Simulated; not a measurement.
# Ag4Hg4V4Se4, PBE: a self-consistent calculation at fixed positions

Program: an electronic-structure code (development build), plane waves with its own PAW datasets. The cell is a known structure type with other elements put in, at an estimated volume. It was generated, and needn't be a real material.

## Input

Lengths are in Å, energies in eV and positions fractional. Keys for the starting density, mixing and convergence are left out.

```yaml
crystal:
  lattice:
    - [9.387447, 0.0, 0.0]
    - [0.0, 4.294929, 0.0]
    - [0.0, 0.0, 9.101162]
  atoms:
    - { symbol: Ag, position: [0.0685, 0.0, 0.2062] }
    - { symbol: Ag, position: [0.4315, 0.0, 0.2062] }
    - { symbol: Ag, position: [0.5685, 0.0, 0.7938] }
    - { symbol: Ag, position: [0.9315, 0.0, 0.7938] }
    - { symbol: Hg, position: [0.0, 0.5, 0.5] }
    - { symbol: Hg, position: [0.5, 0.5, 0.5] }
    - { symbol: V, position: [0.25, 0.0, 0.47294] }
    - { symbol: V, position: [0.75, 0.0, 0.52706] }
    - { symbol: V, position: [0.25, 0.0, 0.99202] }
    - { symbol: V, position: [0.75, 0.0, 0.00798] }
    - { symbol: Hg, position: [0.25, 0.5, 0.75868] }
    - { symbol: Hg, position: [0.75, 0.5, 0.24132] }
    - { symbol: Se, position: [0.0168, 0.5, 0.7406] }
    - { symbol: Se, position: [0.4832, 0.5, 0.7406] }
    - { symbol: Se, position: [0.5168, 0.5, 0.2594] }
    - { symbol: Se, position: [0.9832, 0.5, 0.2594] }
kpoints:
  mp_grid: { grid: [2, 4, 2], shift: [0.5, 0.0, 0.5] }
magnetization:
  spin_polarized: false
scf:
  occupations: { method: methfessel_paxton, width: 0.1556 }
  lower_state_search: "off"
hamiltonian:
  pseudopotentials: { kind: paw }
  xc: pbe
basis:
  ecutwfc: 420
```

## Result

- Free energy: -119113.4746 eV per cell, -7444.5922 eV per atom (its zero depends on the PAW datasets)
- Energy extrapolated to zero smearing: -119113.4771 eV per cell
- Valence electrons: 272
- k-points at the start of the run: 3
- Spin: not polarised

Electrons near each atom are the smooth valence density's integral over a sphere (radii in Å: Ag 1.40, Hg 1.40, V 1.40, Se 1.40). The spheres may overlap, only waves up to 11 Å⁻¹ are summed, and the values aren't ionic charges.

| Atom | Electrons |
|---|---|
| Ag 1 | 18.34 |
| Ag 2 | 18.34 |
| Ag 3 | 18.34 |
| Ag 4 | 18.34 |
| Hg 5 | 19.15 |
| Hg 6 | 19.15 |
| V 7 | 11.59 |
| V 8 | 11.59 |
| V 9 | 11.70 |
| V 10 | 11.70 |
| Hg 11 | 19.15 |
| Hg 12 | 19.15 |
| Se 13 | 15.94 |
| Se 14 | 15.94 |
| Se 15 | 15.94 |
| Se 16 | 15.94 |

Long-wave Fourier components of the smooth valence density, as its integral over the cell times exp(-iG·r), in electrons:

| h k l | d, Å | Re | Im |
|---|---|---|---|
| 0 0 1 | 9.101 | -19.2 | 0.00 |
| 1 0 1 | 6.534 | 11.2 | 0.00 |
| 1 0 -1 | 6.534 | -11.2 | 0.00 |
| 2 0 0 | 4.694 | 51.4 | 0.00 |
| 0 0 2 | 4.551 | -65.5 | 0.00 |
| 0 1 0 | 4.295 | -12.3 | 0.00 |
| 2 0 1 | 4.172 | -24.8 | 0.00 |
| 2 0 -1 | 4.172 | -24.8 | 0.00 |
| 1 0 2 | 4.095 | -1.89 | 0.00 |
| 1 0 -2 | 4.095 | 1.89 | 0.00 |
| 0 1 1 | 3.884 | 47.2 | 0.00 |
| 0 1 -1 | 3.884 | 47.2 | 0.00 |
| 1 1 1 | 3.589 | -58.3 | 0.00 |
| 1 1 -1 | 3.589 | 58.3 | 0.00 |

This state isn't known to be the ground state.
